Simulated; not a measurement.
# Li2Ho2S4, r2SCAN: a self-consistent calculation at fixed positions

Program: an electronic-structure code (development build), plane waves with its own PAW datasets. The cell is a known structure type with other elements put in, at an estimated volume. It was generated, and needn't be a real material.

## Input

Lengths are in Å, energies in eV and positions fractional. Keys for the starting density, mixing and convergence are left out.

```yaml
crystal:
  lattice:
    - [3.87480722, 0.0, 0.0]
    - [-1.93740361, 3.35568629, 0.0]
    - [-3.87480722, 2.23711674, 12.82043949]
  atoms:
    - { symbol: Li, position: [0.0, 0.0, 0.0] }
    - { symbol: Li, position: [0.0, 0.0, 0.5] }
    - { symbol: Ho, position: [0.5, 0.5, 0.25], spin: 4.0 }
    - { symbol: Ho, position: [0.5, 0.5, 0.75], spin: -4.0 }
    - { symbol: S, position: [0.24472, 0.75528, 0.36708] }
    - { symbol: S, position: [0.24472, 0.75528, 0.86708] }
    - { symbol: S, position: [0.75528, 0.24472, 0.13292] }
    - { symbol: S, position: [0.75528, 0.24472, 0.63292] }
kpoints:
  mp_grid: { grid: [5, 5, 2], shift: [0.5, 0.5, 0.5] }
magnetization:
  spin_polarized: true
scf:
  occupations: { method: fermi_dirac }
hamiltonian:
  pseudopotentials: { kind: paw }
  xc: r2scan
basis:
  ecutwfc: 500
```

## Result

- Free energy: -26714.2111 eV per cell, -3339.2764 eV per atom (its zero depends on the PAW datasets)
- Energy extrapolated to zero smearing: -26714.2110 eV per cell
- Valence electrons: 72
- k-points at the start of the run: 25 (the crystal's symmetry wasn't imposed)
- Spin: collinear
- Total spin moment of the cell: about 0.0 μB

Electrons near each atom are the smooth valence density's integral over a sphere (radii in Å: Li 1.40, Ho 1.40, S 1.32). The spheres may overlap, only waves up to 11 Å⁻¹ are summed, and the values aren't ionic charges. The spin moments are the program's own, from other spheres that don't overlap.

| Atom | Electrons | Spin moment, μB |
|---|---|---|
| Li 1 | 2.41 | 0.00 |
| Li 2 | 2.41 | 0.00 |
| Ho 3 | 18.81 | 3.94 |
| Ho 4 | 18.81 | -3.94 |
| S 5 | 5.45 | 0.01 |
| S 6 | 5.45 | -0.01 |
| S 7 | 5.45 | 0.01 |
| S 8 | 5.45 | -0.01 |

Long-wave Fourier components of the smooth valence density, as its integral over the cell times exp(-iG·r), in electrons:

| h k l | d, Å | Re | Im |
|---|---|---|---|
| 0 0 2 | 6.410 | -34.0 | 0.00 |
| 0 1 0 | 3.306 | -24.3 | 0.00 |
| 1 0 0 | 3.306 | -24.3 | 0.00 |
| 1 -1 -2 | 3.306 | -24.3 | 0.00 |
| 0 0 4 | 3.205 | 20.0 | 0.00 |
| 0 1 2 | 3.168 | 19.7 | 0.00 |
| 1 0 -2 | 3.168 | 19.7 | 0.00 |
| 1 -1 0 | 3.168 | 19.7 | 0.00 |
| 0 1 -2 | 2.752 | 37.7 | 0.00 |
| 1 0 2 | 2.752 | 37.7 | 0.00 |
| 1 -1 -4 | 2.752 | 37.7 | 0.00 |
| 0 1 4 | 2.529 | -18.8 | 0.00 |
| 1 0 -4 | 2.529 | -18.8 | 0.00 |
| 1 -1 2 | 2.529 | -18.8 | 0.00 |

This state isn't known to be the ground state. An open f shell has many self-consistent states, and a run often ends in a higher one.
